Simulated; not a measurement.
# Pd2H8Rb4, PBE: a self-consistent calculation at fixed positions

Program: an electronic-structure code (development build), plane waves with its own PAW datasets. The cell is strained, with displaced atoms. It was generated, and needn't be a real material.

## Input

Lengths are in Å, energies in eV and positions fractional. Keys for the starting density, mixing and convergence are left out.

```yaml
crystal:
  lattice:
    - [5.973886, 0.01173, -0.023143]
    - [0.01173, 6.079166, -0.016673]
    - [-0.03374, -0.024307, 8.810709]
  atoms:
    - { symbol: Pd, position: [0.996272, 0.982861, 0.005128] }
    - { symbol: Pd, position: [0.499535, 0.46819, 0.491577] }
    - { symbol: H, position: [0.202657, 0.203199, 0.98916] }
    - { symbol: H, position: [0.312248, 0.709988, 0.516266] }
    - { symbol: H, position: [0.789537, 0.789488, 0.018545] }
    - { symbol: H, position: [0.716912, 0.293208, 0.510679] }
    - { symbol: H, position: [0.008101, 0.9992, 0.20529] }
    - { symbol: H, position: [0.47923, 0.500184, 0.708635] }
    - { symbol: H, position: [0.50074, 0.475374, 0.295094] }
    - { symbol: H, position: [0.974968, 0.995028, 0.803291] }
    - { symbol: Rb, position: [0.978784, 0.491421, 0.242084] }
    - { symbol: Rb, position: [0.009004, 0.499508, 0.766533] }
    - { symbol: Rb, position: [0.525756, 0.980742, 0.250209] }
    - { symbol: Rb, position: [0.528659, 0.003909, 0.747028] }
kpoints:
  mp_grid: { grid: [3, 3, 2], shift: [0.5, 0.0, 0.0] }
magnetization:
  spin_polarized: false
scf:
  occupations: { method: fermi_dirac }
  lower_state_search: "off"
hamiltonian:
  pseudopotentials: { kind: paw }
  xc: pbe
basis:
  ecutwfc: 420
```

## Result

- Free energy: -27145.0272 eV per cell, -1938.9305 eV per atom (its zero depends on the PAW datasets)
- Energy extrapolated to zero smearing: -27145.0272 eV per cell
- Valence electrons: 80
- k-points at the start of the run: 10
- Spin: not polarised

Electrons near each atom are the smooth valence density's integral over a sphere (radii in Å: Pd 1.40, H 0.66, Rb 1.40). The spheres may overlap, only waves up to 11 Å⁻¹ are summed, and the values aren't ionic charges.

| Atom | Electrons |
|---|---|
| Pd 1 | 17.38 |
| Pd 2 | 17.34 |
| H 3 | 0.61 |
| H 4 | 0.60 |
| H 5 | 0.65 |
| H 6 | 0.65 |
| H 7 | 0.63 |
| H 8 | 0.59 |
| H 9 | 0.64 |
| H 10 | 0.63 |
| Rb 11 | 7.45 |
| Rb 12 | 7.45 |
| Rb 13 | 7.45 |
| Rb 14 | 7.45 |

Long-wave Fourier components of the smooth valence density, as its integral over the cell times exp(-iG·r), in electrons:

| h k l | d, Å | Re | Im |
|---|---|---|---|
| 0 0 1 | 8.810 | 1.13 | -1.38 |
| 0 1 0 | 6.079 | 0.23 | -1.30 |
| 1 0 0 | 5.974 | 0.07 | 3.29 |
| 0 1 -1 | 5.016 | 30.7 | 4.43 |
| 0 1 1 | 4.991 | 31.6 | 4.98 |
| 1 0 -1 | 4.962 | 32.5 | 0.14 |
| 1 0 1 | 4.927 | 34.9 | 0.68 |
| 0 0 2 | 4.405 | 5.64 | 0.81 |
| 1 1 0 | 4.269 | 8.96 | 5.57 |
| 1 -1 0 | 4.253 | 9.18 | -1.47 |
| 1 1 -1 | 3.856 | -1.73 | 0.04 |
| 1 -1 -1 | 3.832 | 3.52 | 2.90 |
| 1 1 1 | 3.828 | -5.81 | -1.84 |
| 1 -1 1 | 3.827 | 2.20 | 0.02 |

This state isn't known to be the ground state.
